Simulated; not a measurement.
# KYbS2, PBE: a self-consistent calculation at fixed positions

Program: an electronic-structure code (development build), plane waves with its own PAW datasets. The cell is a known structure type with other elements put in, then strained and with its atoms displaced. It was generated, and needn't be a real material.

## Input

Lengths are in Å, energies in eV and positions fractional. Keys for the starting density, mixing and convergence are left out.

```yaml
crystal:
  lattice:
    - [1.979012, 3.444962, -0.053348]
    - [-1.905997, 3.402807, -0.081591]
    - [-1.878788, 0.978023, 7.058967]
  atoms:
    - { symbol: K, position: [0.954527, 0.964145, 0.001675] }
    - { symbol: Yb, position: [0.525355, 0.952873, 0.507917] }
    - { symbol: S, position: [0.283575, 0.496347, 0.714321] }
    - { symbol: S, position: [0.758606, 0.428097, 0.295461] }
kpoints:
  mp_grid: { grid: [5, 6, 3], shift: [0.5, 0.5, 0.5] }
magnetization:
  spin_polarized: false
scf:
  occupations: { method: fermi_dirac }
  lower_state_search: "off"
hamiltonian:
  pseudopotentials: { kind: paw }
  xc: pbe
basis:
  ecutwfc: 420
```

## Result

- Free energy: -17143.1444 eV per cell, -4285.7861 eV per atom (its zero depends on the PAW datasets)
- Energy extrapolated to zero smearing: -17143.0413 eV per cell
- Valence electrons: 45
- k-points at the start of the run: 45
- Spin: not polarised

Electrons near each atom are the smooth valence density's integral over a sphere (radii in Å: K 1.40, Yb 1.40, S 1.32). The spheres may overlap, only waves up to 11 Å⁻¹ are summed, and the values aren't ionic charges.

| Atom | Electrons |
|---|---|
| K 1 | 7.92 |
| Yb 2 | 22.04 |
| S 3 | 5.42 |
| S 4 | 5.39 |

Long-wave Fourier components of the smooth valence density, as its integral over the cell times exp(-iG·r), in electrons:

| h k l | d, Å | Re | Im |
|---|---|---|---|
| 0 0 1 | 7.091 | -16.8 | 1.09 |
| 0 0 2 | 3.545 | 17.5 | -1.53 |
| 1 1 0 | 3.399 | -10.5 | 0.58 |
| 1 0 0 | 3.364 | -12.3 | 4.40 |
| 0 1 1 | 3.289 | -11.1 | -2.98 |
| 1 0 -1 | 3.253 | 16.4 | 0.31 |
| 0 1 0 | 3.222 | 15.8 | 4.79 |
| 1 1 1 | 3.220 | 15.7 | 3.63 |
| 1 1 -1 | 2.931 | 24.5 | 6.05 |
| 1 0 1 | 2.862 | 25.0 | -2.79 |
| 0 1 2 | 2.792 | 24.4 | 4.80 |
| 0 1 -1 | 2.673 | -8.07 | -3.59 |
| 1 0 -2 | 2.669 | -8.51 | 2.11 |
| 1 1 2 | 2.616 | -10.2 | 1.55 |

This state isn't known to be the ground state.
